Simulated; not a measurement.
# Sb2Ir2, PBEsol with spin-orbit coupling: a self-consistent calculation at fixed positions

Program: an electronic-structure code (development build), plane waves with its own PAW datasets. The cell is a known structure type with other elements put in, at an estimated volume. It was generated, and needn't be a real material.

## Input

Lengths are in Å, energies in eV and positions fractional. Keys for the starting density, mixing and convergence are left out.

```yaml
crystal:
  lattice:
    - [4.16763937, 0.0, 0.0]
    - [-2.08381968, 3.60928361, 0.0]
    - [0.0, 0.0, 5.3514053]
  atoms:
    - { symbol: Sb, position: [0.0, 0.0, 0.0] }
    - { symbol: Sb, position: [0.0, 0.0, 0.5] }
    - { symbol: Ir, position: [0.3333, 0.6667, 0.25], spin: 1, spin_axis: [0.0, 0.0, 1.0] }
    - { symbol: Ir, position: [0.6666, 0.3333, 0.75], spin: 1, spin_axis: [0.0, 0.0, 1.0] }
kpoints:
  mp_grid: { grid: [5, 5, 4], shift: [0.0, 0.0, 0.0] }
magnetization:
  noncollinear: true
  spin_orbit: true
scf:
  occupations: { method: fermi_dirac }
hamiltonian:
  pseudopotentials: { kind: paw_fr }
  xc: pbesol
basis:
  ecutwfc: 420
```

## Result

- Free energy: -36478.6438 eV per cell, -9119.6610 eV per atom (its zero depends on the PAW datasets)
- Energy extrapolated to zero smearing: -36478.5971 eV per cell
- Valence electrons: 64
- k-points at the start of the run: 45
- Spin: spinor wavefunctions, with every site's spin moment under 0.01 μB

Electrons near each atom are the smooth valence density's integral over a sphere (radii in Å: Sb 1.40, Ir 1.40). The spheres may overlap, only waves up to 11 Å⁻¹ are summed, and the values aren't ionic charges.

| Atom | Electrons |
|---|---|
| Sb 1 | 13.40 |
| Sb 2 | 13.40 |
| Ir 3 | 15.94 |
| Ir 4 | 15.94 |

Long-wave Fourier components of the smooth valence density, as its integral over the cell times exp(-iG·r), in electrons:

| h k l | d, Å | Re | Im |
|---|---|---|---|
| 0 1 0 | 3.609 | 8.55 | 0.00 |
| 1 -1 0 | 3.609 | 8.54 | 0.00 |
| 1 0 0 | 3.609 | 8.54 | 0.00 |
| 0 1 1 | 2.992 | 17.2 | 0.00 |
| 0 1 -1 | 2.992 | -17.2 | 0.00 |
| 1 0 1 | 2.992 | -17.2 | -0.01 |
| 1 0 -1 | 2.992 | 17.2 | 0.01 |
| 1 -1 1 | 2.992 | 17.2 | 0.01 |
| 1 -1 -1 | 2.992 | -17.2 | -0.01 |
| 0 0 2 | 2.676 | -1.61 | 0.00 |
| 0 1 2 | 2.150 | 19.1 | 0.00 |
| 0 1 -2 | 2.150 | 19.1 | 0.00 |
| 1 0 2 | 2.150 | 19.2 | 0.00 |
| 1 0 -2 | 2.150 | 19.2 | 0.00 |

This state isn't known to be the ground state.
